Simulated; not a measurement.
# Rb2Zr2Ag2Se6, r2SCAN: a self-consistent calculation at fixed positions

Program: an electronic-structure code (development build), plane waves with its own PAW datasets. The cell is a known structure type with other elements put in, then strained and with its atoms displaced. It was generated, and needn't be a real material.

## Input

Lengths are in Å, energies in eV and positions fractional. Keys for the starting density, mixing and convergence are left out.

```yaml
crystal:
  lattice:
    - [4.120311, 0.033562, -0.005626]
    - [2.000633, -7.413645, 0.051968]
    - [0.014466, 0.079418, -10.602877]
  atoms:
    - { symbol: Rb, position: [0.760169, 0.517717, 0.759547] }
    - { symbol: Rb, position: [0.244899, 0.488586, 0.247407] }
    - { symbol: Zr, position: [0.996831, 0.004936, 0.994683] }
    - { symbol: Zr, position: [0.99747, 0.000316, 0.501413] }
    - { symbol: Ag, position: [0.459059, 0.089937, 0.745249] }
    - { symbol: Ag, position: [0.560228, 0.913158, 0.250893] }
    - { symbol: Se, position: [0.100138, 0.86428, 0.754396] }
    - { symbol: Se, position: [0.920765, 0.142185, 0.250633] }
    - { symbol: Se, position: [0.364146, 0.252135, 0.952524] }
    - { symbol: Se, position: [0.6185, 0.741848, 0.461523] }
    - { symbol: Se, position: [0.640472, 0.735846, 0.039006] }
    - { symbol: Se, position: [0.371417, 0.241342, 0.542874] }
kpoints:
  mp_grid: { grid: [5, 3, 2], shift: [0.0, 0.0, 0.0] }
magnetization:
  spin_polarized: false
scf:
  occupations: { method: fermi_dirac }
  lower_state_search: "off"
hamiltonian:
  pseudopotentials: { kind: paw }
  xc: r2scan
basis:
  ecutwfc: 500
```

## Result

- Free energy: -63036.9772 eV per cell, -5253.0814 eV per atom (its zero depends on the PAW datasets)
- Energy extrapolated to zero smearing: -63036.9738 eV per cell
- Valence electrons: 176
- k-points at the start of the run: 16
- Spin: not polarised

Electrons near each atom are the smooth valence density's integral over a sphere (radii in Å: Rb 1.40, Zr 1.40, Ag 1.40, Se 1.40). The spheres may overlap, only waves up to 11 Å⁻¹ are summed, and the values aren't ionic charges.

| Atom | Electrons |
|---|---|
| Rb 1 | 7.48 |
| Rb 2 | 7.48 |
| Zr 3 | 9.64 |
| Zr 4 | 9.66 |
| Ag 5 | 18.26 |
| Ag 6 | 18.14 |
| Se 7 | 15.16 |
| Se 8 | 15.12 |
| Se 9 | 15.14 |
| Se 10 | 15.08 |
| Se 11 | 15.06 |
| Se 12 | 15.18 |

Long-wave Fourier components of the smooth valence density, as its integral over the cell times exp(-iG·r), in electrons:

| h k l | d, Å | Re | Im |
|---|---|---|---|
| 0 0 1 | 10.602 | 0.21 | 1.62 |
| 0 1 0 | 7.429 | 53.0 | -0.73 |
| 0 1 -1 | 6.127 | -11.8 | -0.96 |
| 0 1 1 | 6.042 | 7.19 | 1.74 |
| 0 0 2 | 5.301 | -7.72 | 1.72 |
| 0 1 -2 | 4.346 | -16.1 | 1.60 |
| 0 1 2 | 4.285 | -16.9 | 0.76 |
| 1 0 0 | 3.987 | -25.8 | 0.24 |
| 1 1 0 | 3.954 | -27.6 | -1.92 |
| 1 0 1 | 3.740 | 23.5 | -0.54 |
| 1 0 -1 | 3.724 | -18.7 | 2.45 |
| 0 2 0 | 3.715 | -16.1 | -5.41 |
| 1 1 -1 | 3.706 | 12.9 | 0.65 |
| 1 1 1 | 3.703 | -12.7 | 0.43 |

This state isn't known to be the ground state.
